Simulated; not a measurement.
# S6Zr2Se, a composed functional: a self-consistent calculation at fixed positions

Program: an electronic-structure code (development build), plane waves with its own PAW datasets. The cell is a crystal's, with a point defect. It was generated, and needn't be a real material.

## Input

Lengths are in Å, energies in eV and positions fractional. Keys for the starting density, mixing and convergence are left out.

```yaml
crystal:
  lattice:
    - [5.208611, -0.117163, 0.071907]
    - [-0.081646, 3.763875, -0.008394]
    - [-1.063024, 0.005852, 8.883288]
  atoms:
    - { symbol: S, position: [0.884793, 0.7566, 0.165087] }
    - { symbol: S, position: [0.122712, 0.244903, 0.838127] }
    - { symbol: S, position: [0.464112, 0.763455, 0.17144] }
    - { symbol: S, position: [0.551688, 0.254568, 0.822015] }
    - { symbol: Zr, position: [0.713615, 0.236426, 0.35543] }
    - { symbol: Zr, position: [0.296905, 0.769556, 0.669264] }
    - { symbol: S, position: [0.742092, 0.763991, 0.557897] }
    - { symbol: S, position: [0.248676, 0.240202, 0.454929] }
    - { symbol: Se, position: [0.374227, 0.304328, 0.048359] }
kpoints:
  mp_grid: { grid: [4, 5, 2], shift: [0.5, 0.5, 0.0] }
magnetization:
  spin_polarized: false
scf:
  occupations: { method: fermi_dirac }
  lower_state_search: "off"
hamiltonian:
  pseudopotentials: { kind: paw }
  xc: { exchange: { rpw86: 0.84, rpbe: 0.16 }, correlation: lda }
basis:
  ecutwfc: 420
```

## Result

- Free energy: -19651.6700 eV per cell, -2183.5189 eV per atom (its zero depends on the PAW datasets)
- Energy extrapolated to zero smearing: -19651.6063 eV per cell
- Valence electrons: 76
- k-points at the start of the run: 20
- Spin: not polarised

Electrons near each atom are the smooth valence density's integral over a sphere (radii in Å: S 1.32, Zr 1.40, Se 1.40). The spheres may overlap, only waves up to 11 Å⁻¹ are summed, and the values aren't ionic charges.

| Atom | Electrons |
|---|---|
| S 1 | 5.42 |
| S 2 | 5.65 |
| S 3 | 5.86 |
| S 4 | 5.56 |
| Zr 5 | 9.97 |
| Zr 6 | 10.03 |
| S 7 | 5.52 |
| S 8 | 5.49 |
| Se 9 | 15.65 |

Long-wave Fourier components of the smooth valence density, as its integral over the cell times exp(-iG·r), in electrons:

| h k l | d, Å | Re | Im |
|---|---|---|---|
| 0 0 1 | 8.897 | 2.71 | -3.14 |
| 1 0 0 | 5.176 | -16.4 | -9.26 |
| 1 0 -1 | 4.694 | -17.8 | -11.8 |
| 0 0 2 | 4.449 | 2.32 | -7.15 |
| 1 0 1 | 4.283 | 3.74 | -7.75 |
| 0 1 0 | 3.761 | -1.53 | -11.6 |
| 1 0 -2 | 3.564 | 6.43 | -10.9 |
| 0 1 -1 | 3.469 | 0.55 | -10.7 |
| 0 1 1 | 3.460 | -10.2 | -8.40 |
| 1 0 2 | 3.211 | -13.9 | -0.31 |
| 1 -1 0 | 3.109 | 6.05 | -4.44 |
| 1 -1 -1 | 2.991 | 13.7 | -1.36 |
| 1 1 0 | 2.981 | -1.38 | 9.10 |
| 0 0 3 | 2.966 | 4.36 | -11.0 |

This state isn't known to be the ground state.
